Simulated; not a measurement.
# S2Ag2Te8, r2SCAN with spin-orbit coupling: a self-consistent calculation at fixed positions

Program: an electronic-structure code (development build), plane waves with its own PAW datasets. The cell is a known structure type with other elements put in, then strained and with its atoms displaced. It was generated, and needn't be a real material.

## Input

Lengths are in Å, energies in eV and positions fractional. Keys for the starting density, mixing and convergence are left out.

```yaml
crystal:
  lattice:
    - [-3.089084, 0.026043, 8.31992]
    - [-0.015427, 4.537603, 0.008365]
    - [-9.045604, 0.030786, -0.022815]
  atoms:
    - { symbol: S, position: [0.009556, 0.006862, 0.995471] }
    - { symbol: S, position: [0.4859, 0.010947, 0.511677] }
    - { symbol: Ag, position: [0.238805, 0.456846, 0.235238] }
    - { symbol: Ag, position: [0.734275, 0.5546, 0.77344] }
    - { symbol: Te, position: [0.979348, 0.042394, 0.712594] }
    - { symbol: Te, position: [0.491996, 0.057911, 0.833591] }
    - { symbol: Te, position: [0.005002, 0.948253, 0.293603] }
    - { symbol: Te, position: [0.497444, 0.968727, 0.181329] }
    - { symbol: Te, position: [0.229839, 0.412559, 0.970964] }
    - { symbol: Te, position: [0.263651, 0.419153, 0.538776] }
    - { symbol: Te, position: [0.771444, 0.595474, 0.051649] }
    - { symbol: Te, position: [0.741116, 0.568515, 0.461027] }
kpoints:
  mp_grid: { grid: [2, 4, 2], shift: [0.5, 0.5, 0.5] }
magnetization:
  noncollinear: true
  spin_orbit: true
scf:
  occupations: { method: cold, width: 0.0158 }
hamiltonian:
  pseudopotentials: { kind: paw_fr }
  xc: r2scan
basis:
  ecutwfc: 500
```

## Result

- Free energy: -72869.3634 eV per cell, -6072.4470 eV per atom (its zero depends on the PAW datasets)
- Energy extrapolated to zero smearing: -72869.3634 eV per cell
- Valence electrons: 178
- k-points at the start of the run: 8
- Spin: spinor wavefunctions, with every site's spin moment under 0.01 μB

Electrons near each atom are the smooth valence density's integral over a sphere (radii in Å: S 1.32, Ag 1.40, Te 1.40). The spheres may overlap, only waves up to 11 Å⁻¹ are summed, and the values aren't ionic charges.

| Atom | Electrons |
|---|---|
| S 1 | 5.22 |
| S 2 | 5.07 |
| Ag 3 | 18.17 |
| Ag 4 | 18.05 |
| Te 5 | 13.98 |
| Te 6 | 14.01 |
| Te 7 | 14.01 |
| Te 8 | 13.96 |
| Te 9 | 14.15 |
| Te 10 | 13.95 |
| Te 11 | 14.02 |
| Te 12 | 13.96 |

Long-wave Fourier components of the smooth valence density, as its integral over the cell times exp(-iG·r), in electrons:

| h k l | d, Å | Re | Im |
|---|---|---|---|
| 0 0 1 | 8.488 | 10.2 | -2.10 |
| 1 0 0 | 8.328 | 1.13 | -0.33 |
| 1 0 1 | 7.348 | -27.1 | -3.12 |
| 1 0 -1 | 5.124 | 16.5 | 2.46 |
| 0 1 0 | 4.537 | -17.0 | -0.98 |
| 1 0 2 | 4.455 | -11.5 | -2.96 |
| 2 0 1 | 4.385 | -0.78 | -0.75 |
| 0 0 2 | 4.244 | -14.7 | 0.44 |
| 2 0 0 | 4.164 | -21.6 | -0.16 |
| 0 1 1 | 4.010 | 11.1 | 1.55 |
| 0 1 -1 | 3.993 | -6.28 | -1.40 |
| 1 1 0 | 3.991 | -31.9 | 2.19 |
| 1 -1 0 | 3.978 | 30.3 | -2.09 |
| 1 1 1 | 3.874 | 3.18 | 3.50 |

This state isn't known to be the ground state.
